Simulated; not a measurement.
# S4Lu4, PBE: a self-consistent calculation at fixed positions

Program: an electronic-structure code (development build), plane waves with its own PAW datasets. The cell is strained, with displaced atoms. It was generated, and needn't be a real material.

## Input

Lengths are in Å, energies in eV and positions fractional. Keys for the starting density, mixing and convergence are left out.

```yaml
crystal:
  lattice:
    - [-2.717404, 2.733621, 5.442499]
    - [2.713012, -2.705365, 5.426175]
    - [2.719173, 2.723458, 0.005966]
  atoms:
    - { symbol: S, position: [0.259307, 0.21853, 0.991423] }
    - { symbol: S, position: [0.239693, 0.743847, 0.511354] }
    - { symbol: S, position: [0.740976, 0.241909, 0.519145] }
    - { symbol: S, position: [0.751367, 0.751068, 0.014918] }
    - { symbol: Lu, position: [0.003219, 0.009959, 0.995698] }
    - { symbol: Lu, position: [0.996286, 0.49493, 0.485996] }
    - { symbol: Lu, position: [0.494796, 0.008779, 0.489972] }
    - { symbol: Lu, position: [0.492888, 0.497049, 0.98089] }
kpoints:
  mp_grid: { grid: [3, 3, 5], shift: [0.5, 0.5, 0.5] }
magnetization:
  spin_polarized: false
scf:
  occupations: { method: fermi_dirac }
  lower_state_search: "off"
hamiltonian:
  pseudopotentials: { kind: paw }
  xc: pbe
basis:
  ecutwfc: 420
```

## Result

- Free energy: -62552.0986 eV per cell, -7819.0123 eV per atom (its zero depends on the PAW datasets)
- Energy extrapolated to zero smearing: -62552.0419 eV per cell
- Valence electrons: 124
- k-points at the start of the run: 23
- Spin: not polarised

Electrons near each atom are the smooth valence density's integral over a sphere (radii in Å: S 1.32, Lu 1.40). The spheres may overlap, only waves up to 11 Å⁻¹ are summed, and the values aren't ionic charges.

| Atom | Electrons |
|---|---|
| S 1 | 5.60 |
| S 2 | 5.52 |
| S 3 | 5.56 |
| S 4 | 5.50 |
| Lu 5 | 23.01 |
| Lu 6 | 22.93 |
| Lu 7 | 23.03 |
| Lu 8 | 22.94 |

Long-wave Fourier components of the smooth valence density, as the integral over the cell of the density times exp(-iG·r), in electrons:

| h k l | d, Å | Re | Im |
|---|---|---|---|
| 1 0 0 | 6.288 | -0.19 | -1.67 |
| 0 1 0 | 6.263 | 1.03 | -3.71 |
| 1 1 0 | 5.434 | -0.09 | -0.73 |
| 0 0 1 | 3.849 | -0.01 | 0.49 |
| 1 -1 0 | 3.843 | -0.07 | -1.30 |
| 1 0 1 | 3.287 | 0.45 | -3.12 |
| 2 1 0 | 3.282 | -0.20 | -5.11 |
| 0 1 1 | 3.280 | 1.23 | -1.04 |
| 0 1 -1 | 3.278 | 0.10 | 1.34 |
| 1 0 -1 | 3.278 | -0.40 | 1.19 |
| 1 2 0 | 3.272 | -1.20 | -1.31 |
| 1 1 1 | 3.145 | 58.7 | 5.19 |
| 2 0 0 | 3.144 | 59.0 | 2.54 |
| 1 1 -1 | 3.136 | 59.0 | -6.72 |

This state isn't known to be the ground state.
